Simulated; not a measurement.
# TiNaS2, a composed functional: a self-consistent calculation at fixed positions

Program: an electronic-structure code (development build), plane waves with its own PAW datasets. The cell matches entry 1538532 of the Crystallography Open Database, at 1.021 times its volume per atom.

## Input

Lengths are in Å, energies in eV and positions fractional. Keys for the starting density, mixing and convergence are left out.

```yaml
crystal:
  lattice:
    - [1.746777, 3.025505, 0.0]
    - [-1.746777, 3.025505, 0.0]
    - [-1.746777, 1.008498, 6.908557]
  atoms:
    - { symbol: Ti, position: [0.0, 0.0, 0.0] }
    - { symbol: Na, position: [0.5, 0.0, 0.5] }
    - { symbol: S, position: [0.274, 0.452, 0.822] }
    - { symbol: S, position: [0.726, 0.548, 0.178] }
kpoints:
  mp_grid: { grid: [4, 4, 2], shift: [0, 0, 0] }
magnetization:
  spin_polarized: false
scf:
  occupations: { method: fermi_dirac }
hamiltonian:
  pseudopotentials: { kind: paw }
  xc: { exchange: pbesol, correlation: pbesol, exx: { coeff: 0.337 } }
basis:
  ecutwfc: 420
```

## Result

The hybrid ran on the mesh above. Its free energy and density were then corrected to a 6×6×3 mesh, by adding the change that a PBEsol run showed between the two meshes.

- Free energy: -5754.2550 eV per cell, -1438.5638 eV per atom (its zero depends on the PAW datasets)
- Valence electrons: 33
- k-points at the start of the run: 14
- Spin: not polarised

Electrons near each atom are the smooth valence density's integral over a sphere (radii in Å: Ti 1.40, Na 1.40, S 1.32). The spheres may overlap, only waves up to 11 Å⁻¹ are summed, and the values aren't ionic charges.

| Atom | Electrons |
|---|---|
| Ti 1 | 11.30 |
| Na 2 | 8.21 |
| S 3 | 5.59 |
| S 4 | 5.59 |

Long-wave Fourier components of the smooth valence density, as its integral over the cell times exp(-iG·r), in electrons:

| h k l | d, Å | Re | Im |
|---|---|---|---|
| 0 0 1 | 6.909 | 6.98 | 0.00 |
| 0 0 2 | 3.454 | 10.8 | 0.00 |
| 1 1 0 | 2.994 | -0.25 | 0.00 |
| 0 1 1 | 2.994 | -0.21 | 0.00 |
| 1 0 0 | 2.994 | -0.25 | 0.00 |
| 1 1 1 | 2.904 | 8.75 | 0.00 |
| 0 1 0 | 2.904 | 8.81 | 0.00 |
| 1 0 -1 | 2.904 | 8.75 | 0.00 |
| 1 1 -1 | 2.613 | 16.0 | 0.00 |
| 0 1 2 | 2.613 | 15.9 | 0.00 |
| 1 0 1 | 2.613 | 16.0 | 0.00 |
| 0 1 -1 | 2.444 | -2.31 | 0.00 |
| 1 1 2 | 2.444 | -2.42 | 0.00 |
| 1 0 -2 | 2.444 | -2.42 | 0.00 |

This state isn't known to be the ground state.
